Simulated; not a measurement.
# NaScTe2, PBE: a self-consistent calculation at fixed positions

Program: an electronic-structure code (development build), plane waves with its own PAW datasets. The cell is strained, with displaced atoms. It was generated, and needn't be a real material.

## Input

Lengths are in Å, energies in eV and positions fractional. Keys for the starting density, mixing and convergence are left out.

```yaml
crystal:
  lattice:
    - [4.278535, 0.018967, 0.006802]
    - [-2.122842, 3.693785, -0.003141]
    - [-2.12169, 1.225474, 7.578475]
  atoms:
    - { symbol: Na, position: [0.091298, 0.995425, 0.997406] }
    - { symbol: Sc, position: [0.517513, 0.542992, 0.490087] }
    - { symbol: Te, position: [0.309663, 0.757375, 0.721374] }
    - { symbol: Te, position: [0.588299, 0.115362, 0.284095] }
kpoints:
  mp_grid: { grid: [5, 5, 3], shift: [0.5, 0.0, 0.5] }
magnetization:
  spin_polarized: false
scf:
  occupations: { method: cold, width: 0.0133 }
  lower_state_search: "off"
hamiltonian:
  pseudopotentials: { kind: paw }
  xc: pbe
basis:
  ecutwfc: 420
```

## Result

- Free energy: -17585.6361 eV per cell, -4396.4090 eV per atom (its zero depends on the PAW datasets)
- Energy extrapolated to zero smearing: -17585.6361 eV per cell
- Valence electrons: 52
- k-points at the start of the run: 38
- Spin: not polarised

Electrons near each atom are the smooth valence density's integral over a sphere (radii in Å: Na 1.40, Sc 1.40, Te 1.40). The spheres may overlap, only waves up to 11 Å⁻¹ are summed, and the values aren't ionic charges.

| Atom | Electrons |
|---|---|
| Na 1 | 8.30 |
| Sc 2 | 9.57 |
| Te 3 | 14.20 |
| Te 4 | 14.34 |

Long-wave Fourier components of the smooth valence density, as its integral over the cell times exp(-iG·r), in electrons:

| h k l | d, Å | Re | Im |
|---|---|---|---|
| 0 0 1 | 7.582 | -7.12 | -0.34 |
| 0 0 2 | 3.791 | -6.29 | 1.86 |
| 1 0 0 | 3.672 | -14.8 | -7.55 |
| 0 1 0 | 3.655 | 8.92 | 5.86 |
| 1 -1 -1 | 3.641 | 8.07 | -5.49 |
| 1 0 -1 | 3.532 | 0.13 | -9.69 |
| 0 1 1 | 3.521 | -5.33 | -9.00 |
| 1 -1 0 | 3.513 | -7.95 | -1.18 |
| 1 0 1 | 3.116 | 28.6 | 1.26 |
| 0 1 -1 | 3.103 | 26.9 | 4.25 |
| 1 -1 -2 | 3.092 | 27.2 | -4.41 |
| 1 0 -2 | 2.875 | 14.5 | 3.28 |
| 0 1 2 | 2.872 | -0.41 | 1.02 |
| 1 -1 1 | 2.870 | -1.39 | -4.89 |

This state isn't known to be the ground state.
